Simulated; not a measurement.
# Zr2Al3C5, PBE: a self-consistent calculation at fixed positions

Program: an electronic-structure code (development build), plane waves with its own PAW datasets. The cell is a crystal's, with a point defect. It was generated, and needn't be a real material.

## Input

Lengths are in Å, energies in eV and positions fractional. Keys for the starting density, mixing and convergence are left out.

```yaml
crystal:
  lattice:
    - [3.213833, -0.032812, 0.02054]
    - [-1.635333, 2.870615, 0.03874]
    - [-1.531986, 1.200354, 13.888109]
  atoms:
    - { symbol: Zr, position: [0.706442, 0.479129, 0.882976] }
    - { symbol: Al, position: [0.113358, 0.756694, 0.522182] }
    - { symbol: Al, position: [0.305808, 0.58641, 0.044075] }
    - { symbol: C, position: [0.968614, 0.021594, 0.996715] }
    - { symbol: C, position: [0.310428, 0.752653, 0.802149] }
    - { symbol: Al, position: [0.997377, 0.885177, 0.222074] }
    - { symbol: Zr, position: [0.87341, 0.093179, 0.709708] }
    - { symbol: C, position: [0.512237, 0.473479, 0.596036] }
    - { symbol: C, position: [0.36368, 0.603024, 0.179655] }
    - { symbol: C, position: [0.148759, 0.891933, 0.377576] }
kpoints:
  mp_grid: { grid: [6, 6, 2], shift: [0.5, 0.5, 0.0] }
magnetization:
  spin_polarized: false
scf:
  occupations: { method: fermi_dirac }
  lower_state_search: "off"
hamiltonian:
  pseudopotentials: { kind: paw }
  xc: pbe
basis:
  ecutwfc: 420
```

## Result

- Free energy: -11230.7985 eV per cell, -1123.0799 eV per atom (its zero depends on the PAW datasets)
- Energy extrapolated to zero smearing: -11230.7325 eV per cell
- Valence electrons: 53
- k-points at the start of the run: 36
- Spin: not polarised

Electrons near each atom are the smooth valence density's integral over a sphere (radii in Å: Zr 1.40, Al 1.40, C 1.06). The spheres may overlap, only waves up to 11 Å⁻¹ are summed, and the values aren't ionic charges.

| Atom | Electrons |
|---|---|
| Zr 1 | 10.67 |
| Al 2 | 2.56 |
| Al 3 | 3.31 |
| C 4 | 3.98 |
| C 5 | 4.18 |
| Al 6 | 2.83 |
| Zr 7 | 10.42 |
| C 8 | 3.80 |
| C 9 | 3.98 |
| C 10 | 3.25 |

Long-wave Fourier components of the smooth valence density, as its integral over the cell times exp(-iG·r), in electrons:

| h k l | d, Å | Re | Im |
|---|---|---|---|
| 0 0 1 | 13.875 | 6.91 | 15.5 |
| 0 0 2 | 6.938 | -6.23 | 2.42 |
| 0 0 3 | 4.625 | -0.04 | 1.55 |
| 0 0 4 | 3.469 | -3.23 | 5.20 |
| 0 1 0 | 2.839 | -1.14 | 1.51 |
| 0 1 1 | 2.839 | 0.62 | 0.37 |
| 1 -1 -1 | 2.819 | 1.83 | -1.16 |
| 1 -1 0 | 2.797 | 4.12 | 1.13 |
| 0 0 5 | 2.775 | 0.43 | 1.59 |
| 1 0 0 | 2.774 | 1.64 | 3.65 |
| 1 0 -1 | 2.741 | 7.97 | 1.93 |
| 1 -1 -2 | 2.730 | -7.35 | -3.29 |
| 0 1 -1 | 2.727 | -6.81 | 0.51 |
| 0 1 2 | 2.727 | -4.66 | -2.54 |

This state isn't known to be the ground state.
